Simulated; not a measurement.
# Zn2PtAs2O8, r2SCAN: a self-consistent calculation at fixed positions

Program: an electronic-structure code (development build), plane waves with its own PAW datasets. The cell is a known structure type with other elements put in, then strained and with its atoms displaced. It was generated, and needn't be a real material.

## Input

Lengths are in Å, energies in eV and positions fractional. Keys for the starting density, mixing and convergence are left out.

```yaml
crystal:
  lattice:
    - [5.185614, -0.024826, 0.01355]
    - [0.446863, 6.949536, -0.01457]
    - [-2.045563, -1.820125, 4.697437]
  atoms:
    - { symbol: Zn, position: [0.22143, 0.174451, 0.693886] }
    - { symbol: Zn, position: [0.74755, 0.810161, 0.203209] }
    - { symbol: Pt, position: [0.543895, 0.5146, 0.509894] }
    - { symbol: As, position: [0.856663, 0.312896, 0.140139] }
    - { symbol: As, position: [0.16328, 0.728241, 0.860944] }
    - { symbol: O, position: [0.155111, 0.3369, 0.110189] }
    - { symbol: O, position: [0.828389, 0.660193, 0.930947] }
    - { symbol: O, position: [0.870196, 0.104438, 0.311302] }
    - { symbol: O, position: [0.051671, 0.877085, 0.634049] }
    - { symbol: O, position: [0.642951, 0.152278, 0.743605] }
    - { symbol: O, position: [0.374603, 0.832389, 0.249647] }
    - { symbol: O, position: [0.749868, 0.519863, 0.26503] }
    - { symbol: O, position: [0.334252, 0.498256, 0.76689] }
kpoints:
  mp_grid: { grid: [4, 3, 4], shift: [0.0, 0.0, 0.5] }
magnetization:
  spin_polarized: false
scf:
  occupations: { method: fermi_dirac }
  lower_state_search: "off"
hamiltonian:
  pseudopotentials: { kind: paw }
  xc: r2scan
basis:
  ecutwfc: 500
```

## Result

- Free energy: -33455.5171 eV per cell, -2573.5013 eV per atom (its zero depends on the PAW datasets)
- Energy extrapolated to zero smearing: -33455.5155 eV per cell
- Valence electrons: 120
- k-points at the start of the run: 24
- Spin: not polarised

Electrons near each atom are the smooth valence density's integral over a sphere (radii in Å: Zn 1.40, Pt 1.40, As 1.40, O 0.95). The spheres may overlap, only waves up to 11 Å⁻¹ are summed, and the values aren't ionic charges.

| Atom | Electrons |
|---|---|
| Zn 1 | 11.07 |
| Zn 2 | 12.31 |
| Pt 3 | 16.90 |
| As 4 | 16.49 |
| As 5 | 14.99 |
| O 6 | 5.81 |
| O 7 | 5.77 |
| O 8 | 5.63 |
| O 9 | 5.65 |
| O 10 | 5.54 |
| O 11 | 5.59 |
| O 12 | 6.07 |
| O 13 | 5.70 |

Long-wave Fourier components of the smooth valence density, as its integral over the cell times exp(-iG·r), in electrons:

| h k l | d, Å | Re | Im |
|---|---|---|---|
| 0 1 0 | 6.473 | -16.2 | 4.10 |
| 1 0 0 | 4.795 | 6.04 | 6.93 |
| 0 1 -1 | 4.705 | 2.04 | 2.38 |
| 0 0 1 | 4.699 | 3.82 | -1.53 |
| 1 0 -1 | 4.251 | -13.7 | 3.83 |
| 1 1 -1 | 4.056 | 8.04 | -3.37 |
| 1 -1 0 | 4.022 | 10.0 | -1.80 |
| 1 1 0 | 3.703 | 13.9 | -7.85 |
| 0 2 -1 | 3.283 | -50.3 | 6.98 |
| 0 1 1 | 3.276 | -1.11 | 5.85 |
| 0 2 0 | 3.236 | -14.9 | -0.16 |
| 1 -1 -1 | 3.200 | -37.1 | 0.88 |
| 1 2 -1 | 2.962 | 11.8 | -0.85 |
| 1 -1 1 | 2.929 | -5.34 | 7.91 |

This state isn't known to be the ground state.
